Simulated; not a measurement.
# CSiH6, r2SCAN: a self-consistent calculation at fixed positions

Program: an electronic-structure code (development build), plane waves with its own PAW datasets. The system is an isolated atom, molecule or cluster in a periodic box.

## Input

Lengths are in Å, energies in eV and positions fractional. Keys for the starting density, mixing and convergence are left out.

```yaml
crystal:
  lattice:
    - [9.697423, 0.0, 0.0]
    - [0.0, 10.099377, 0.0]
    - [0.0, 0.0, 9.09925]
  atoms:
    - { symbol: C, position: [0.533381768, 0.607927901, 0.488309281] }
    - { symbol: Si, position: [0.494366975, 0.418537103, 0.483918335] }
    - { symbol: H, position: [0.45515229, 0.628109967, 0.588984578] }
    - { symbol: H, position: [0.634915341, 0.618744161, 0.539858484] }
    - { symbol: H, position: [0.509514176, 0.649445663, 0.40273838] }
    - { symbol: H, position: [0.492446233, 0.350554337, 0.610915144] }
    - { symbol: H, position: [0.365084659, 0.395471566, 0.409032274] }
    - { symbol: H, position: [0.604161647, 0.369757729, 0.389084856] }
kpoints:
  mp_grid: { grid: [1, 1, 1], shift: [0.0, 0.0, 0.0] }
magnetization:
  spin_polarized: false
scf:
  occupations: { method: fixed }
  lower_state_search: "off"
hamiltonian:
  pseudopotentials: { kind: paw }
  xc: r2scan
basis:
  ecutwfc: 500
```

## Result

- Free energy: -985.8345 eV per cell, -123.2293 eV per atom (its zero depends on the PAW datasets)
- Valence electrons: 14
- k-points at the start of the run: 1
- Spin: not polarised

Electrons near each atom are the smooth valence density's integral over a sphere (radii in Å: C 1.06, Si 1.40, H 0.66). The spheres may overlap, only waves up to 11 Å⁻¹ are summed, and the values aren't ionic charges.

| Atom | Electrons |
|---|---|
| C 1 | 4.55 |
| Si 2 | 4.27 |
| H 3 | 0.75 |
| H 4 | 0.86 |
| H 5 | 1.12 |
| H 6 | 0.82 |
| H 7 | 0.76 |
| H 8 | 0.76 |

Long-wave Fourier components of the smooth valence density, as its integral over the cell times exp(-iG·r), in electrons:

| h k l | d, Å | Re | Im |
|---|---|---|---|
| 0 1 0 | 10.099 | -9.99 | 0.63 |
| 1 0 0 | 9.697 | -12.1 | 1.01 |
| 0 0 1 | 9.099 | -12.0 | -1.02 |
| 1 1 0 | 6.995 | 7.75 | -1.45 |
| 1 -1 0 | 6.995 | 9.55 | 0.13 |
| 0 1 1 | 6.760 | 8.27 | -0.13 |
| 0 1 -1 | 6.760 | 9.02 | -1.75 |
| 1 0 1 | 6.636 | 10.5 | -0.24 |
| 1 0 -1 | 6.636 | 10.4 | -1.66 |
| 1 1 1 | 5.546 | -6.52 | 1.05 |
| 1 1 -1 | 5.546 | -6.73 | 2.24 |
| 1 -1 1 | 5.546 | -8.46 | -0.93 |
| 1 -1 -1 | 5.546 | -8.28 | 0.18 |
| 0 2 0 | 5.050 | 1.63 | -0.94 |

This state isn't known to be the ground state.
